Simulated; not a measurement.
# PbGeS4Li2, r2SCAN with spin-orbit coupling: a self-consistent calculation at fixed positions

Program: an electronic-structure code (development build), plane waves with its own PAW datasets. The cell matches entry 4002652 of the Crystallography Open Database, at 0.985 times its volume per atom.

## Input

Lengths are in Å, energies in eV and positions fractional. Keys for the starting density, mixing and convergence are left out.

```yaml
crystal:
  lattice:
    - [-3.245185, 3.245185, 3.861095]
    - [3.245185, -3.245185, 3.861095]
    - [3.245185, 3.245185, -3.861095]
  atoms:
    - { symbol: Pb, position: [0.0, 0.0, 0.0] }
    - { symbol: Ge, position: [0.5, 0.5, 0.0] }
    - { symbol: S, position: [0.4654, 0.4654, 0.606] }
    - { symbol: S, position: [0.5346, 0.1406, 0.0] }
    - { symbol: S, position: [0.8594, 0.8594, 0.394] }
    - { symbol: S, position: [0.1406, 0.5346, 0.0] }
    - { symbol: Li, position: [0.75, 0.25, 0.5] }
    - { symbol: Li, position: [0.25, 0.75, 0.5] }
kpoints:
  mp_grid: { grid: [4, 4, 4], shift: [0.0, 0.0, 0.0] }
magnetization:
  noncollinear: true
  spin_orbit: true
scf:
  occupations: { method: fermi_dirac, width: 0.075 }
hamiltonian:
  pseudopotentials: { kind: paw_fr }
  xc: r2scan
basis:
  ecutwfc: 500
```

## Result

- Free energy: -20227.3328 eV per cell, -2528.4166 eV per atom (its zero depends on the PAW datasets)
- Energy extrapolated to zero smearing: -20227.3328 eV per cell
- Valence electrons: 58
- k-points at the start of the run: 64 (the crystal's symmetry wasn't imposed)
- Spin: spinor wavefunctions, with every site's spin moment under 0.01 μB

Electrons near each atom are the smooth valence density's integral over a sphere (radii in Å: Pb 1.40, Ge 1.40, S 1.32, Li 1.40). The spheres may overlap, only waves up to 11 Å⁻¹ are summed, and the values aren't ionic charges.

| Atom | Electrons |
|---|---|
| Pb 1 | 11.80 |
| Ge 2 | 13.47 |
| S 3 | 5.41 |
| S 4 | 5.41 |
| S 5 | 5.41 |
| S 6 | 5.41 |
| Li 7 | 2.87 |
| Li 8 | 2.87 |

Long-wave Fourier components of the smooth valence density, as its integral over the cell times exp(-iG·r), in electrons:

| h k l | d, Å | Re | Im |
|---|---|---|---|
| 0 1 0 | 4.968 | -4.22 | 0.00 |
| 0 1 -1 | 4.968 | -4.22 | 0.00 |
| 1 0 0 | 4.968 | -4.22 | 0.00 |
| 1 0 -1 | 4.968 | -4.22 | 0.00 |
| 0 0 1 | 4.589 | 19.0 | 0.00 |
| 1 -1 0 | 4.589 | 19.0 | 0.00 |
| 1 1 -1 | 3.861 | 9.02 | 0.00 |
| 1 -1 1 | 3.245 | 12.3 | 0.00 |
| 1 -1 -1 | 3.245 | 12.3 | 0.00 |
| 0 2 -1 | 2.955 | 20.1 | -8.31 |
| 1 1 0 | 2.955 | 20.1 | 8.31 |
| 1 1 -2 | 2.955 | 20.1 | 8.31 |
| 2 0 -1 | 2.955 | 20.1 | -8.31 |
| 0 1 1 | 2.717 | -1.13 | -4.50 |

This state isn't known to be the ground state.
